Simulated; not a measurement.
# Ni4C4O12, PBE +U: a self-consistent calculation at fixed positions

Program: an electronic-structure code (development build), plane waves with its own PAW datasets. The cell matches entry 9000102 of the Crystallography Open Database, at 1.048 times its volume per atom.

## Input

Lengths are in Å, energies in eV and positions fractional. Keys for the starting density, mixing and convergence are left out.

```yaml
crystal:
  lattice:
    - [0.0, 2.69654835, 9.97134483]
    - [4.67057258, 0.0, 0.0]
    - [0.0, -2.69655851, 4.98567241]
  atoms:
    - { symbol: Ni, position: [0.0, 0.0, 0.0] }
    - { symbol: Ni, position: [0.5, 0.5, 0.0] }
    - { symbol: Ni, position: [0.0, 0.5, 0.5] }
    - { symbol: Ni, position: [0.5, 0.0, 0.5] }
    - { symbol: C, position: [0.25, 0.0, 0.25] }
    - { symbol: C, position: [0.75, 0.5, 0.25] }
    - { symbol: C, position: [0.25, 0.5, 0.75] }
    - { symbol: C, position: [0.75, 0.0, 0.75] }
    - { symbol: O, position: [0.25, 0.2797, 0.25] }
    - { symbol: O, position: [0.75, 0.7797, 0.25] }
    - { symbol: O, position: [0.38985, 0.86015, 0.9703] }
    - { symbol: O, position: [0.88985, 0.36015, 0.9703] }
    - { symbol: O, position: [0.11015, 0.86015, 0.5297] }
    - { symbol: O, position: [0.61015, 0.36015, 0.5297] }
    - { symbol: O, position: [0.25, 0.2203, 0.75] }
    - { symbol: O, position: [0.75, 0.7203, 0.75] }
    - { symbol: O, position: [0.11015, 0.63985, 0.0297] }
    - { symbol: O, position: [0.61015, 0.13985, 0.0297] }
    - { symbol: O, position: [0.38985, 0.63985, 0.4703] }
    - { symbol: O, position: [0.88985, 0.13985, 0.4703] }
kpoints:
  mp_grid: { grid: [3, 4, 5], shift: [0.0, 0.5, 0.5] }
magnetization:
  spin_polarized: true
scf:
  occupations: { method: cold, width: 0.0877 }
hamiltonian:
  pseudopotentials: { kind: paw }
  xc: pbe
  hubbard: { projectors: atomic, sites: [{ species: Ni, l: d, u_eff: 6.64 }] }
basis:
  ecutwfc: 420
```

## Result

- Free energy: -31159.4820 eV per cell, -1557.9741 eV per atom (its zero depends on the PAW datasets)
- Energy extrapolated to zero smearing: -31159.4820 eV per cell
- Valence electrons: 160
- k-points at the start of the run: 30 (the crystal's symmetry wasn't imposed)
- Spin: collinear
- Total spin moment of the cell: about 0.0 μB

Electrons near each atom are the smooth valence density's integral over a sphere (radii in Å: Ni 1.38, C 1.06, O 0.95). The spheres may overlap, only waves up to 11 Å⁻¹ are summed, and the values aren't ionic charges. The spin moments are the program's own, from other spheres that don't overlap.

| Atom | Electrons | Spin moment, μB |
|---|---|---|
| Ni 1 | 17.31 | -1.74 |
| Ni 2 | 17.31 | -1.74 |
| Ni 3 | 17.31 | 1.74 |
| Ni 4 | 17.31 | 1.74 |
| C 5 | 5.70 | 0.00 |
| C 6 | 5.70 | 0.00 |
| C 7 | 5.70 | 0.00 |
| C 8 | 5.70 | 0.00 |
| O 9 | 5.95 | 0.00 |
| O 10 | 5.95 | 0.00 |
| O 11 | 5.95 | 0.00 |
| O 12 | 5.95 | 0.00 |
| O 13 | 5.95 | 0.00 |
| O 14 | 5.95 | 0.00 |
| O 15 | 5.95 | 0.00 |
| O 16 | 5.95 | 0.00 |
| O 17 | 5.95 | 0.00 |
| O 18 | 5.95 | 0.00 |
| O 19 | 5.95 | 0.00 |
| O 20 | 5.95 | 0.00 |

Long-wave Fourier components of the smooth valence density, as its integral over the cell times exp(-iG·r), in electrons:

| h k l | d, Å | Re | Im |
|---|---|---|---|
| 1 1 1 | 3.558 | 35.8 | 0.00 |
| 1 -1 1 | 3.558 | 35.8 | 0.00 |
| 2 0 0 | 3.558 | 35.8 | 0.00 |
| 2 0 2 | 2.746 | 68.9 | 0.00 |
| 3 1 1 | 2.746 | 68.9 | 0.00 |
| 3 -1 1 | 2.746 | 68.9 | 0.00 |
| 4 0 2 | 2.493 | -4.24 | 0.00 |
| 0 2 0 | 2.335 | 33.4 | 0.00 |
| 1 1 -1 | 2.335 | 33.4 | 0.00 |
| 1 -1 -1 | 2.335 | 33.4 | 0.00 |
| 2 2 1 | 2.115 | -30.3 | 0.00 |
| 2 -2 1 | 2.115 | 30.3 | 0.00 |
| 1 1 2 | 2.115 | 30.3 | 0.00 |
| 1 -1 2 | 2.115 | -30.3 | 0.00 |

This state isn't known to be the ground state.
